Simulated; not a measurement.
# N3Co2Sr, a composed functional: a self-consistent calculation at fixed positions

Program: an electronic-structure code (development build), plane waves with its own PAW datasets. The cell is a known structure type with other elements put in, at an estimated volume. It was generated, and needn't be a real material.

## Input

Lengths are in Å, energies in eV and positions fractional. Keys for the starting density, mixing and convergence are left out.

```yaml
crystal:
  lattice:
    - [3.93917056, 0.0, 0.0]
    - [1.96958528, -5.79302451, 0.0]
    - [0.0, 0.0, -3.49959152]
  atoms:
    - { symbol: "N", position: [0.5, 0.0, 0.0] }
    - { symbol: Co, position: [0.3342, 0.3316, 0.0] }
    - { symbol: Co, position: [0.6658, 0.6684, 0.0] }
    - { symbol: "N", position: [0.1699, 0.6602, 0.0] }
    - { symbol: "N", position: [0.8301, 0.3398, 0.0] }
    - { symbol: Sr, position: [0.0, 0.0, 0.5] }
kpoints:
  mp_grid: { grid: [5, 3, 5], shift: [0.0, 0.5, 0.5] }
magnetization:
  spin_polarized: false
scf:
  occupations: { method: gaussian, width: 0.1644 }
  lower_state_search: "off"
hamiltonian:
  pseudopotentials: { kind: paw }
  xc: { exchange: r2scan, correlation: pbe }
basis:
  ecutwfc: 500
```

## Result

- Free energy: -14969.8486 eV per cell, -2494.9748 eV per atom (its zero depends on the PAW datasets)
- Energy extrapolated to zero smearing: -14969.7905 eV per cell
- Valence electrons: 59
- k-points at the start of the run: 24
- Spin: not polarised

Electrons near each atom are the smooth valence density's integral over a sphere (radii in Å: N 1.02, Co 1.39, Sr 1.40). The spheres may overlap, only waves up to 11 Å⁻¹ are summed, and the values aren't ionic charges.

| Atom | Electrons |
|---|---|
| N 1 | 4.80 |
| Co 2 | 17.22 |
| Co 3 | 17.22 |
| N 4 | 4.81 |
| N 5 | 4.81 |
| Sr 6 | 8.20 |

Long-wave Fourier components of the smooth valence density, as its integral over the cell times exp(-iG·r), in electrons:

| h k l | d, Å | Re | Im |
|---|---|---|---|
| 0 1 0 | 5.793 | -7.65 | 0.00 |
| 1 0 0 | 3.729 | -8.17 | 0.00 |
| 1 1 0 | 3.729 | -8.17 | 0.00 |
| 0 0 1 | 3.500 | 32.6 | 0.00 |
| 0 1 1 | 2.995 | -17.0 | 0.00 |
| 0 1 -1 | 2.995 | -17.0 | 0.00 |
| 0 2 0 | 2.897 | -7.74 | 0.00 |
| 1 2 0 | 2.758 | 18.6 | 0.00 |
| 1 -1 0 | 2.758 | 18.6 | 0.00 |
| 1 0 1 | 2.552 | -15.3 | 0.00 |
| 1 0 -1 | 2.552 | -15.3 | 0.00 |
| 1 1 1 | 2.552 | -15.3 | 0.00 |
| 1 1 -1 | 2.552 | -15.3 | 0.00 |
| 0 2 1 | 2.231 | -13.5 | 0.00 |

This state isn't known to be the ground state.
